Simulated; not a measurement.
# BeTe, PBE: a self-consistent calculation at fixed positions

Program: an electronic-structure code (development build), plane waves with its own PAW datasets. The cell matches entry 9008838 of the Crystallography Open Database, at 1.009 times its volume per atom.

## Input

Lengths are in Å, energies in eV and positions fractional. Keys for the starting density, mixing and convergence are left out.

```yaml
crystal:
  lattice:
    - [0.0, 2.777978, 2.777978]
    - [2.777978, 0.0, 2.777978]
    - [2.777978, 2.777978, 0.0]
  atoms:
    - { symbol: Be, position: [0.0, 0.0, 0.0] }
    - { symbol: Te, position: [0.25, 0.25, 0.25] }
kpoints:
  mp_grid: { grid: [6, 6, 6], shift: [0.0, 0.0, 0.0] }
magnetization:
  spin_polarized: false
scf:
  occupations: { method: fermi_dirac, width: 0.0162 }
  lower_state_search: "off"
hamiltonian:
  pseudopotentials: { kind: paw }
  xc: pbe
basis:
  ecutwfc: 420
```

## Result

- Free energy: -7073.4109 eV per cell, -3536.7054 eV per atom (its zero depends on the PAW datasets)
- Energy extrapolated to zero smearing: -7073.4109 eV per cell
- Valence electrons: 18
- k-points at the start of the run: 16
- Spin: not polarised

Electrons near each atom are the smooth valence density's integral over a sphere (radii in Å: Be 1.31, Te 1.40). The spheres may overlap, only waves up to 11 Å⁻¹ are summed, and the values aren't ionic charges.

| Atom | Electrons |
|---|---|
| Be 1 | 2.03 |
| Te 2 | 14.32 |

Long-wave Fourier components of the smooth valence density, as its integral over the cell times exp(-iG·r), in electrons:

| h k l | d, Å | Re | Im |
|---|---|---|---|
| 0 0 1 | 3.208 | 0.68 | -9.96 |
| 0 1 0 | 3.208 | 0.68 | -9.96 |
| 1 0 0 | 3.208 | 0.68 | -9.96 |
| 1 1 1 | 3.208 | 0.68 | 9.96 |
| 0 1 1 | 2.778 | -8.33 | 0.00 |
| 1 0 1 | 2.778 | -8.33 | 0.00 |
| 1 1 0 | 2.778 | -8.33 | 0.00 |
| 0 1 -1 | 1.964 | 5.85 | 0.00 |
| 1 0 -1 | 1.964 | 5.85 | 0.00 |
| 1 1 2 | 1.964 | 5.85 | 0.00 |
| 1 2 1 | 1.964 | 5.85 | 0.00 |
| 1 -1 0 | 1.964 | 5.85 | 0.00 |
| 2 1 1 | 1.964 | 5.85 | 0.00 |
| 0 1 2 | 1.675 | -0.10 | 4.55 |

This state isn't known to be the ground state.
